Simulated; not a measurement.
# Ge2Cl2S2, PBE: a self-consistent calculation at fixed positions

Program: an electronic-structure code (development build), plane waves with its own PAW datasets. The cell is a known structure type with other elements put in, at an estimated volume. It was generated, and needn't be a real material.

## Input

Lengths are in Å, energies in eV and positions fractional. Keys for the starting density, mixing and convergence are left out.

```yaml
crystal:
  lattice:
    - [0.0, 3.803225, 0.0]
    - [3.803225, 0.0, 0.0]
    - [1.901613, 1.901613, -8.269948]
  atoms:
    - { symbol: Ge, position: [0.5, 0.0, 0.0] }
    - { symbol: Ge, position: [0.0, 0.5, 0.0] }
    - { symbol: Cl, position: [0.1394, 0.1394, 0.7212] }
    - { symbol: Cl, position: [0.8606, 0.8606, 0.2788] }
    - { symbol: S, position: [0.3113, 0.3113, 0.3774] }
    - { symbol: S, position: [0.6887, 0.6887, 0.6226] }
kpoints:
  mp_grid: { grid: [5, 5, 2], shift: [0.0, 0.0, 0.0] }
magnetization:
  spin_polarized: false
scf:
  occupations: { method: fermi_dirac, width: 0.1367 }
  lower_state_search: "off"
hamiltonian:
  pseudopotentials: { kind: paw }
  xc: pbe
basis:
  ecutwfc: 420
```

## Result

- Free energy: -12548.1140 eV per cell, -2091.3523 eV per atom (its zero depends on the PAW datasets)
- Energy extrapolated to zero smearing: -12547.9116 eV per cell
- Valence electrons: 54
- k-points at the start of the run: 18
- Spin: not polarised

Electrons near each atom are the smooth valence density's integral over a sphere (radii in Å: Ge 1.40, Cl 1.28, S 1.32). The spheres may overlap, only waves up to 11 Å⁻¹ are summed, and the values aren't ionic charges.

| Atom | Electrons |
|---|---|
| Ge 1 | 12.67 |
| Ge 2 | 12.67 |
| Cl 3 | 6.06 |
| Cl 4 | 6.06 |
| S 5 | 4.88 |
| S 6 | 4.88 |

Long-wave Fourier components of the smooth valence density, as its integral over the cell times exp(-iG·r), in electrons:

| h k l | d, Å | Re | Im |
|---|---|---|---|
| 0 0 1 | 8.270 | 16.2 | 0.00 |
| 0 0 2 | 4.135 | 13.6 | 0.00 |
| 0 1 0 | 3.707 | 3.02 | 0.00 |
| 0 1 1 | 3.707 | 3.02 | 0.00 |
| 1 0 0 | 3.707 | 3.02 | 0.00 |
| 1 0 1 | 3.707 | 3.02 | 0.00 |
| 0 1 2 | 3.131 | -1.34 | 0.00 |
| 0 1 -1 | 3.131 | -1.34 | 0.00 |
| 1 0 2 | 3.131 | -1.34 | 0.00 |
| 1 0 -1 | 3.131 | -1.34 | 0.00 |
| 0 0 3 | 2.757 | 24.4 | 0.00 |
| 1 -1 0 | 2.689 | -7.92 | 0.00 |
| 1 1 1 | 2.689 | -7.92 | 0.00 |
| 1 -1 1 | 2.558 | -20.8 | 0.00 |

This state isn't known to be the ground state.
